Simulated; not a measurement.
# Sc4Ge4Au4, a composed functional: a self-consistent calculation at fixed positions

Program: an electronic-structure code (development build), plane waves with its own PAW datasets. The cell is strained, with displaced atoms. It was generated, and needn't be a real material.

## Input

Lengths are in Å, energies in eV and positions fractional. Keys for the starting density, mixing and convergence are left out.

```yaml
crystal:
  lattice:
    - [6.379593, 3.699277, 0.111834]
    - [-2.163031, 3.762498, -0.07131]
    - [2.253791, 3.684055, 6.813728]
  atoms:
    - { symbol: Sc, position: [0.499013, 0.524934, 0.0057] }
    - { symbol: Sc, position: [0.993543, 0.974006, 0.998037] }
    - { symbol: Sc, position: [0.244779, 0.282697, 0.505613] }
    - { symbol: Sc, position: [0.746796, 0.768509, 0.478836] }
    - { symbol: Ge, position: [0.028147, 0.36399, 0.293421] }
    - { symbol: Ge, position: [0.506619, 0.857918, 0.300018] }
    - { symbol: Ge, position: [0.450863, 0.109763, 0.7901] }
    - { symbol: Ge, position: [0.919855, 0.579861, 0.805088] }
    - { symbol: Au, position: [0.347181, 0.648395, 0.710823] }
    - { symbol: Au, position: [0.810847, 0.124613, 0.734778] }
    - { symbol: Au, position: [0.221562, 0.930353, 0.203571] }
    - { symbol: Au, position: [0.762225, 0.395232, 0.21787] }
kpoints:
  mp_grid: { grid: [3, 4, 3], shift: [0.0, 0.5, 0.0] }
magnetization:
  spin_polarized: false
scf:
  occupations: { method: fermi_dirac }
  lower_state_search: "off"
hamiltonian:
  pseudopotentials: { kind: paw }
  xc: { exchange: r2scan, correlation: pbe }
basis:
  ecutwfc: 500
```

## Result

- Free energy: -78425.7498 eV per cell, -6535.4791 eV per atom (its zero depends on the PAW datasets)
- Energy extrapolated to zero smearing: -78425.7086 eV per cell
- Valence electrons: 176
- k-points at the start of the run: 18
- Spin: not polarised

Electrons near each atom are the smooth valence density's integral over a sphere (radii in Å: Sc 1.40, Ge 1.40, Au 1.40). The spheres may overlap, only waves up to 11 Å⁻¹ are summed, and the values aren't ionic charges.

| Atom | Electrons |
|---|---|
| Sc 1 | 9.51 |
| Sc 2 | 9.53 |
| Sc 3 | 9.45 |
| Sc 4 | 9.55 |
| Ge 5 | 13.47 |
| Ge 6 | 13.17 |
| Ge 7 | 13.33 |
| Ge 8 | 13.28 |
| Au 9 | 18.12 |
| Au 10 | 18.19 |
| Au 11 | 18.17 |
| Au 12 | 18.16 |

Long-wave Fourier components of the smooth valence density, as the integral over the cell of the density times exp(-iG·r), in electrons:

| h k l | d, Å | Re | Im |
|---|---|---|---|
| 0 0 1 | 6.788 | 2.77 | -0.74 |
| 1 0 1 | 6.563 | 0.37 | -5.63 |
| 1 0 0 | 6.398 | -0.13 | 2.96 |
| 0 1 0 | 4.173 | 1.09 | -0.11 |
| 0 1 1 | 4.093 | 1.35 | 0.42 |
| 1 0 2 | 3.910 | -8.39 | -1.95 |
| 1 0 -1 | 3.806 | 6.64 | 8.72 |
| 1 1 1 | 3.746 | -19.5 | 4.13 |
| 1 -1 0 | 3.732 | -17.1 | 5.08 |
| 2 0 1 | 3.686 | -20.6 | 8.12 |
| 0 0 2 | 3.394 | -53.6 | 3.44 |
| 1 -1 1 | 3.332 | -12.6 | -19.8 |
| 1 1 0 | 3.298 | 4.10 | -23.8 |
| 2 0 2 | 3.281 | 6.11 | 6.71 |

This state isn't known to be the ground state.
